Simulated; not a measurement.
# Ba8O8, PBE +U: a self-consistent calculation at fixed positions

Program: an electronic-structure code (development build), plane waves with its own PAW datasets. The cell is a crystal's, with a point defect. It was generated, and needn't be a real material.

## Input

Lengths are in Å, energies in eV and positions fractional. Keys for the starting density, mixing and convergence are left out.

```yaml
crystal:
  lattice:
    - [0.0, 5.56871643, 5.56871643]
    - [5.56871643, 0.0, 5.56871643]
    - [5.56871643, 5.56871643, 0.0]
  atoms:
    - { symbol: Ba, position: [0.0, 0.0, 0.0] }
    - { symbol: Ba, position: [0.01048235, 0.01048235, 0.48951765] }
    - { symbol: Ba, position: [0.01048235, 0.48951765, 0.01048235] }
    - { symbol: Ba, position: [0.01048235, 0.48951765, 0.48951765] }
    - { symbol: Ba, position: [0.48951765, 0.01048235, 0.01048235] }
    - { symbol: Ba, position: [0.48951765, 0.01048235, 0.48951765] }
    - { symbol: Ba, position: [0.48951765, 0.48951765, 0.01048235] }
    - { symbol: Ba, position: [0.5, 0.5, 0.5] }
    - { symbol: O, position: [0.25, 0.25, 0.25] }
    - { symbol: O, position: [0.25, 0.25, 0.75] }
    - { symbol: O, position: [0.25, 0.75, 0.25] }
    - { symbol: O, position: [0.25, 0.75, 0.75] }
    - { symbol: O, position: [0.75, 0.25, 0.25] }
    - { symbol: O, position: [0.75, 0.25, 0.75] }
    - { symbol: O, position: [0.75, 0.75, 0.25] }
    - { symbol: O, position: [0.75, 0.75, 0.75], spin: 1.0 }
kpoints:
  mp_grid: { grid: [3, 3, 3], shift: [0.0, 0.0, 0.0] }
magnetization:
  spin_polarized: true
scf:
  occupations: { method: fermi_dirac }
hamiltonian:
  pseudopotentials: { kind: paw }
  xc: pbe
  hubbard:
    projectors: all-electron-ortho-atomic
    sites: [{ species: O, l: p, u_eff: 8.27 }]
basis:
  ecutwfc: 420
total_charge: 1
```

## Result

- Free energy: -52149.2415 eV per cell, -3259.3276 eV per atom (its zero depends on the PAW datasets)
- Energy extrapolated to zero smearing: -52149.2415 eV per cell
- Valence electrons: 127
- k-points at the start of the run: 14 (the crystal's symmetry wasn't imposed)
- Spin: collinear
- Total spin moment of the cell: about 1.0 μB

Electrons near each atom are the smooth valence density's integral over a sphere (radii in Å: Ba 1.40, O 0.95). The spheres may overlap, only waves up to 11 Å⁻¹ are summed, and the values aren't ionic charges. The spin moments are the program's own, from other spheres that don't overlap.

| Atom | Electrons | Spin moment, μB |
|---|---|---|
| Ba 1 | 7.36 | 0.00 |
| Ba 2 | 7.36 | 0.01 |
| Ba 3 | 7.36 | 0.01 |
| Ba 4 | 7.36 | 0.00 |
| Ba 5 | 7.36 | 0.00 |
| Ba 6 | 7.36 | 0.01 |
| Ba 7 | 7.36 | 0.01 |
| Ba 8 | 7.36 | 0.00 |
| O 9 | 5.74 | 0.01 |
| O 10 | 5.68 | 0.00 |
| O 11 | 5.68 | 0.00 |
| O 12 | 5.68 | 0.00 |
| O 13 | 5.68 | 0.00 |
| O 14 | 5.68 | 0.00 |
| O 15 | 5.68 | 0.00 |
| O 16 | 5.44 | 0.93 |

Long-wave Fourier components of the smooth valence density, as its integral over the cell times exp(-iG·r), in electrons:

| h k l | d, Å | Re | Im |
|---|---|---|---|
| 0 0 1 | 6.430 | 0.00 | -3.20 |
| 0 1 0 | 6.430 | 0.00 | -3.20 |
| 1 0 0 | 6.430 | 0.00 | -3.24 |
| 1 1 1 | 6.430 | 0.00 | 3.24 |
| 0 1 1 | 5.569 | 0.42 | 0.00 |
| 1 0 1 | 5.569 | 0.35 | 0.00 |
| 1 1 0 | 5.569 | 0.35 | 0.00 |
| 1 0 -1 | 3.938 | -0.18 | 0.00 |
| 1 1 2 | 3.938 | -0.18 | 0.00 |
| 1 2 1 | 3.938 | -0.18 | 0.00 |
| 1 -1 0 | 3.938 | -0.18 | 0.00 |
| 2 1 1 | 3.938 | -0.23 | 0.00 |
| 0 1 2 | 3.358 | 0.00 | -0.23 |
| 0 2 1 | 3.358 | 0.00 | -0.23 |

This state isn't known to be the ground state.
